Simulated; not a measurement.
# RhBa3, r2SCAN: a self-consistent calculation at fixed positions

Program: an electronic-structure code (development build), plane waves with its own PAW datasets. The cell is a known structure type with other elements put in, at an estimated volume. It was generated, and needn't be a real material.

## Input

Lengths are in Å, energies in eV and positions fractional. Keys for the starting density, mixing and convergence are left out.

```yaml
crystal:
  lattice:
    - [0.0, 4.128832, 4.128832]
    - [4.128832, 0.0, 4.128832]
    - [4.128832, 4.128832, 0.0]
  atoms:
    - { symbol: Rh, position: [0.0, 0.0, 0.0] }
    - { symbol: Ba, position: [0.5, 0.5, 0.5] }
    - { symbol: Ba, position: [0.25, 0.25, 0.25] }
    - { symbol: Ba, position: [0.75, 0.75, 0.75] }
kpoints:
  mp_grid: { grid: [4, 4, 4], shift: [0.0, 0.0, 0.0] }
magnetization:
  spin_polarized: false
scf:
  occupations: { method: fermi_dirac }
  lower_state_search: "off"
hamiltonian:
  pseudopotentials: { kind: paw }
  xc: r2scan
basis:
  ecutwfc: 500
```

## Result

- Free energy: -24307.7382 eV per cell, -6076.9346 eV per atom (its zero depends on the PAW datasets)
- Energy extrapolated to zero smearing: -24307.6819 eV per cell
- Valence electrons: 47
- k-points at the start of the run: 8
- Spin: not polarised

Electrons near each atom are the smooth valence density's integral over a sphere (radii in Å: Rh 1.40, Ba 1.40). The spheres may overlap, only waves up to 11 Å⁻¹ are summed, and the values aren't ionic charges.

| Atom | Electrons |
|---|---|
| Rh 1 | 15.92 |
| Ba 2 | 7.46 |
| Ba 3 | 7.42 |
| Ba 4 | 7.42 |

Long-wave Fourier components of the smooth valence density, as its integral over the cell times exp(-iG·r), in electrons:

| h k l | d, Å | Re | Im |
|---|---|---|---|
| 0 0 1 | 4.768 | 8.12 | 0.00 |
| 0 1 0 | 4.768 | 8.12 | 0.00 |
| 1 0 0 | 4.768 | 8.12 | 0.00 |
| 1 1 1 | 4.768 | 8.12 | 0.00 |
| 0 1 1 | 4.129 | 7.97 | 0.00 |
| 1 0 1 | 4.129 | 7.97 | 0.00 |
| 1 1 0 | 4.129 | 7.97 | 0.00 |
| 0 1 -1 | 2.920 | 20.0 | 0.00 |
| 1 0 -1 | 2.920 | 20.0 | 0.00 |
| 1 1 2 | 2.920 | 20.0 | 0.00 |
| 1 2 1 | 2.920 | 20.0 | 0.00 |
| 1 -1 0 | 2.920 | 20.0 | 0.00 |
| 2 1 1 | 2.920 | 20.0 | 0.00 |
| 0 1 2 | 2.490 | 6.57 | 0.00 |

This state isn't known to be the ground state.
